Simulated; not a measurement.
# Na4HgP2, r2SCAN: a self-consistent calculation at fixed positions

Program: an electronic-structure code (development build), plane waves with its own PAW datasets. The cell is strained, with displaced atoms. It was generated, and needn't be a real material.

## Input

Lengths are in Å, energies in eV and positions fractional. Keys for the starting density, mixing and convergence are left out.

```yaml
crystal:
  lattice:
    - [4.979104, 0.027746, -0.058005]
    - [-2.465523, 4.350933, -0.014579]
    - [-0.114265, -2.995103, 8.565896]
  atoms:
    - { symbol: Na, position: [0.219309, 0.420838, 0.595704], spin: 0.1429 }
    - { symbol: Na, position: [0.717825, 0.52286, 0.384739], spin: 0.1429 }
    - { symbol: Hg, position: [0.962094, 0.024832, 0.028604], spin: 0.1429 }
    - { symbol: P, position: [0.076659, 0.190783, 0.301497], spin: 0.1429 }
    - { symbol: P, position: [0.952492, 0.802176, 0.710202], spin: 0.1429 }
    - { symbol: Na, position: [0.430182, 0.761555, 0.239612], spin: 0.1429 }
    - { symbol: Na, position: [0.612308, 0.178157, 0.789553], spin: 0.1429 }
kpoints:
  mp_grid: { grid: [4, 5, 2], shift: [0.5, 0.0, 0.0] }
magnetization:
  spin_polarized: true
scf:
  occupations: { method: fermi_dirac, width: 0.024 }
hamiltonian:
  pseudopotentials: { kind: paw }
  xc: r2scan
basis:
  ecutwfc: 500
total_charge: -1.0
```

## Result

- Free energy: -21297.6336 eV per cell, -3042.5191 eV per atom (its zero depends on the PAW datasets)
- Energy extrapolated to zero smearing: -21297.6318 eV per cell
- Valence electrons: 67
- k-points at the start of the run: 20
- Spin: collinear
- Total spin moment of the cell: about 0.5 μB

Electrons near each atom are the smooth valence density's integral over a sphere (radii in Å: Na 1.40, Hg 1.40, P 1.39). The spheres may overlap, only waves up to 11 Å⁻¹ are summed, and the values aren't ionic charges. The spin moments are the program's own, from other spheres that don't overlap.

| Atom | Electrons | Spin moment, μB |
|---|---|---|
| Na 1 | 8.39 | 0.01 |
| Na 2 | 8.36 | 0.01 |
| Hg 3 | 18.70 | 0.02 |
| P 4 | 4.66 | 0.04 |
| P 5 | 4.36 | 0.05 |
| Na 6 | 8.34 | 0.01 |
| Na 7 | 8.29 | 0.01 |

Long-wave Fourier components of the smooth valence density, as its integral over the cell times exp(-iG·r), in electrons:

| h k l | d, Å | Re | Im |
|---|---|---|---|
| 0 0 1 | 8.534 | 5.14 | -4.23 |
| 0 1 -1 | 4.316 | 16.1 | -2.17 |
| 0 0 2 | 4.267 | -1.16 | -2.04 |
| 1 0 0 | 4.262 | 8.56 | 4.79 |
| 1 -1 0 | 4.252 | 12.9 | 9.12 |
| 1 0 -1 | 4.152 | 11.7 | 4.78 |
| 0 1 0 | 4.106 | 7.17 | -4.12 |
| 1 -1 1 | 4.067 | 13.1 | -1.47 |
| 0 1 -2 | 3.639 | 3.68 | -0.25 |
| 1 -1 -1 | 3.589 | 1.17 | 10.5 |
| 1 0 1 | 3.546 | 10.2 | 5.56 |
| 1 0 -2 | 3.363 | 33.4 | 9.44 |
| 0 1 1 | 3.289 | 34.4 | 0.05 |
| 1 -1 2 | 3.278 | 33.7 | -2.86 |

This state isn't known to be the ground state.
